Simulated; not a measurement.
# MnNbF6, revPBE +U: a self-consistent calculation at fixed positions

Program: an electronic-structure code (development build), plane waves with its own PAW datasets. The cell is a slab in vacuum. It was generated, and needn't be a real material.

## Input

Lengths are in Å, energies in eV and positions fractional. Keys for the starting density, mixing and convergence are left out.

```yaml
crystal:
  lattice:
    - [5.843368, 0.0, 0.0]
    - [0.030775, 5.393034, 0.0]
    - [0.0, 0.0, 19.66688083]
  atoms:
    - { symbol: Mn, position: [0.184065, 0.155345, 0.53333074] }
    - { symbol: Nb, position: [0.738584, 0.662822, 0.54089392] }
    - { symbol: F, position: [0.190026, 0.257334, 0.43219868] }
    - { symbol: F, position: [0.930395, 0.344713, 0.56442521] }
    - { symbol: F, position: [0.968809, 0.848045, 0.51387457] }
    - { symbol: F, position: [0.650406, 0.534314, 0.4442673] }
    - { symbol: F, position: [0.472369, 0.938328, 0.52147904] }
    - { symbol: F, position: [0.436212, 0.489143, 0.56780132] }
kpoints:
  mp_grid: { grid: [3, 4, 1], shift: [0.5, 0.5, 0.0] }
magnetization:
  spin_polarized: false
scf:
  occupations: { method: fermi_dirac }
  lower_state_search: "off"
hamiltonian:
  pseudopotentials: { kind: paw }
  xc: revpbe
  hubbard:
    projectors: all-electron-ortho-atomic
    sites: [{ species: Mn, l: d, u_eff: 4.65 }]
efield:
  axis: 3
  dipole_correction: true
basis:
  ecutwfc: 420
```

## Result

- Free energy: -13313.9087 eV per cell, -1664.2386 eV per atom (its zero depends on the PAW datasets)
- Energy extrapolated to zero smearing: -13313.7983 eV per cell
- Valence electrons: 70
- k-points at the start of the run: 6
- Spin: not polarised

Electrons near each atom are the smooth valence density's integral over a sphere (radii in Å: Mn 1.40, Nb 1.40, F 0.96). The spheres may overlap, only waves up to 11 Å⁻¹ are summed, and the values aren't ionic charges.

| Atom | Electrons |
|---|---|
| Mn 1 | 14.30 |
| Nb 2 | 11.64 |
| F 3 | 6.56 |
| F 4 | 6.74 |
| F 5 | 6.81 |
| F 6 | 6.56 |
| F 7 | 6.68 |
| F 8 | 6.68 |

Eigenvalues of the Hubbard occupation matrices (for one spin):

- Mn 1 3d: 0.06 0.12 0.62 0.99 0.99

Long-wave Fourier components of the smooth valence density, as the integral over the cell of the density times exp(-iG·r), in electrons:

| h k l | d, Å | Re | Im |
|---|---|---|---|
| 0 0 1 | 19.667 | -66.2 | 7.93 |
| 0 0 2 | 9.833 | 55.8 | -14.9 |
| 0 0 3 | 6.556 | -40.7 | 20.0 |
| 1 0 0 | 5.843 | 2.78 | -2.46 |
| 1 0 1 | 5.601 | -3.56 | 2.98 |
| 1 0 -1 | 5.601 | -2.02 | 1.64 |
| 0 1 0 | 5.393 | -5.15 | -5.72 |
| 0 1 1 | 5.201 | 3.25 | 4.25 |
| 0 1 -1 | 5.201 | 4.42 | 5.36 |
| 1 0 2 | 5.023 | 3.99 | -3.32 |
| 1 0 -2 | 5.023 | 1.66 | -0.51 |
| 0 0 4 | 4.917 | 23.9 | -23.1 |
| 0 1 2 | 4.729 | 0.80 | -1.69 |
| 0 1 -2 | 4.729 | -1.20 | -2.87 |

This state isn't known to be the ground state. Spin polarisation was switched off, and a magnetic state may lie much lower.
